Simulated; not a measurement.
# CsBiF6, r2SCAN: a self-consistent calculation at fixed positions

Program: an electronic-structure code (development build), plane waves with its own PAW datasets. The cell is a crystal's, with a point defect. It was generated, and needn't be a real material.

## Input

Lengths are in Å, energies in eV and positions fractional. Keys for the starting density, mixing and convergence are left out.

```yaml
crystal:
  lattice:
    - [3.998247, 2.314201, 2.787849]
    - [-3.999571, 2.356121, 2.754958]
    - [0.035642, -4.664424, 2.7665]
  atoms:
    - { symbol: Cs, position: [0.479357, 0.518109, 0.474577] }
    - { symbol: Bi, position: [0.705665, 0.787327, 0.077609] }
    - { symbol: F, position: [0.102911, 0.700806, 0.774578] }
    - { symbol: F, position: [0.795379, 0.110042, 0.727011] }
    - { symbol: F, position: [0.272436, 0.199464, 0.884553] }
    - { symbol: F, position: [0.904733, 0.282898, 0.220963] }
    - { symbol: F, position: [0.21086, 0.890273, 0.295004] }
    - { symbol: F, position: [0.999933, 0.985841, 0.000413] }
kpoints:
  mp_grid: { grid: [4, 4, 4], shift: [0.0, 0.0, 0.0] }
magnetization:
  spin_polarized: false
scf:
  occupations: { method: cold, width: 0.1936 }
  lower_state_search: "off"
hamiltonian:
  pseudopotentials: { kind: paw }
  xc: r2scan
basis:
  ecutwfc: 500
```

## Result

- Free energy: -22943.9475 eV per cell, -2867.9934 eV per atom (its zero depends on the PAW datasets)
- Energy extrapolated to zero smearing: -22943.9475 eV per cell
- Valence electrons: 66
- k-points at the start of the run: 36
- Spin: not polarised

Electrons near each atom are the smooth valence density's integral over a sphere (radii in Å: Cs 1.40, Bi 1.40, F 0.96). The spheres may overlap, only waves up to 11 Å⁻¹ are summed, and the values aren't ionic charges.

| Atom | Electrons |
|---|---|
| Cs 1 | 6.68 |
| Bi 2 | 12.49 |
| F 3 | 6.54 |
| F 4 | 6.52 |
| F 5 | 6.52 |
| F 6 | 6.56 |
| F 7 | 6.57 |
| F 8 | 6.64 |

Long-wave Fourier components of the smooth valence density, as the integral over the cell of the density times exp(-iG·r), in electrons:

| h k l | d, Å | Re | Im |
|---|---|---|---|
| 0 0 1 | 5.349 | 14.9 | -1.69 |
| 1 0 0 | 5.335 | 10.6 | 3.19 |
| 0 1 0 | 5.325 | 11.9 | 5.78 |
| 0 1 -1 | 4.049 | 7.01 | 2.77 |
| 1 0 -1 | 4.012 | 4.58 | 3.58 |
| 1 -1 0 | 3.999 | 9.82 | 3.43 |
| 1 0 1 | 3.580 | 11.3 | 6.01 |
| 1 1 0 | 3.575 | 8.85 | -1.07 |
| 0 1 1 | 3.549 | 14.3 | 3.34 |
| 1 1 -1 | 3.227 | 5.84 | 0.42 |
| 1 -1 1 | 3.223 | 12.7 | 0.32 |
| 1 -1 -1 | 3.183 | 11.1 | 2.35 |
| 1 1 1 | 2.770 | -23.9 | -0.67 |
| 0 0 2 | 2.675 | -7.18 | 0.88 |

This state isn't known to be the ground state.
